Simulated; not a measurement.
# Te4, PBE: a self-consistent calculation at fixed positions

Program: an electronic-structure code (development build), plane waves with its own PAW datasets. The cell is a known structure type with other elements put in, then strained and with its atoms displaced. It was generated, and needn't be a real material.

## Input

Lengths are in Å, energies in eV and positions fractional. Keys for the starting density, mixing and convergence are left out.

```yaml
crystal:
  lattice:
    - [3.355368, 2.195935, 0.000296]
    - [3.34386, -2.178374, -0.002053]
    - [0.002405, -0.004909, -9.213421]
  atoms:
    - { symbol: Te, position: [0.154941, 0.838837, 0.876994] }
    - { symbol: Te, position: [0.353094, 0.676462, 0.383581] }
    - { symbol: Te, position: [0.88562, 0.135936, 0.11646] }
    - { symbol: Te, position: [0.662262, 0.353463, 0.62345] }
kpoints:
  mp_grid: { grid: [5, 5, 2], shift: [0.0, 0.0, 0.5] }
magnetization:
  spin_polarized: false
scf:
  occupations: { method: fermi_dirac }
  lower_state_search: "off"
hamiltonian:
  pseudopotentials: { kind: paw }
  xc: pbe
basis:
  ecutwfc: 420
```

## Result

- Free energy: -27918.0986 eV per cell, -6979.5247 eV per atom (its zero depends on the PAW datasets)
- Energy extrapolated to zero smearing: -27918.0452 eV per cell
- Valence electrons: 64
- k-points at the start of the run: 25
- Spin: not polarised

Electrons near each atom are the smooth valence density's integral over a sphere (radii in Å: Te 1.40). The spheres may overlap, only waves up to 11 Å⁻¹ are summed, and the values aren't ionic charges.

| Atom | Electrons |
|---|---|
| Te 1 | 14.05 |
| Te 2 | 14.01 |
| Te 3 | 14.05 |
| Te 4 | 14.02 |

Long-wave Fourier components of the smooth valence density, as its integral over the cell times exp(-iG·r), in electrons:

| h k l | d, Å | Re | Im |
|---|---|---|---|
| 0 0 1 | 9.213 | 0.02 | 0.92 |
| 0 0 2 | 4.607 | 3.24 | 0.00 |
| 1 0 0 | 3.671 | 2.05 | -1.24 |
| 0 1 0 | 3.654 | 1.47 | 2.10 |
| 1 0 -1 | 3.411 | 19.6 | -0.45 |
| 1 0 1 | 3.410 | 17.3 | -1.97 |
| 0 1 1 | 3.398 | 17.5 | -2.54 |
| 0 1 -1 | 3.395 | 16.2 | 1.47 |
| 1 1 0 | 3.350 | 40.4 | -3.86 |
| 1 1 1 | 3.148 | -1.55 | 2.05 |
| 1 1 -1 | 3.147 | 1.78 | 0.58 |
| 0 0 3 | 3.071 | 0.05 | -1.55 |
| 1 0 -2 | 2.872 | -27.8 | 2.17 |
| 1 0 2 | 2.870 | 28.2 | -2.53 |

This state isn't known to be the ground state.
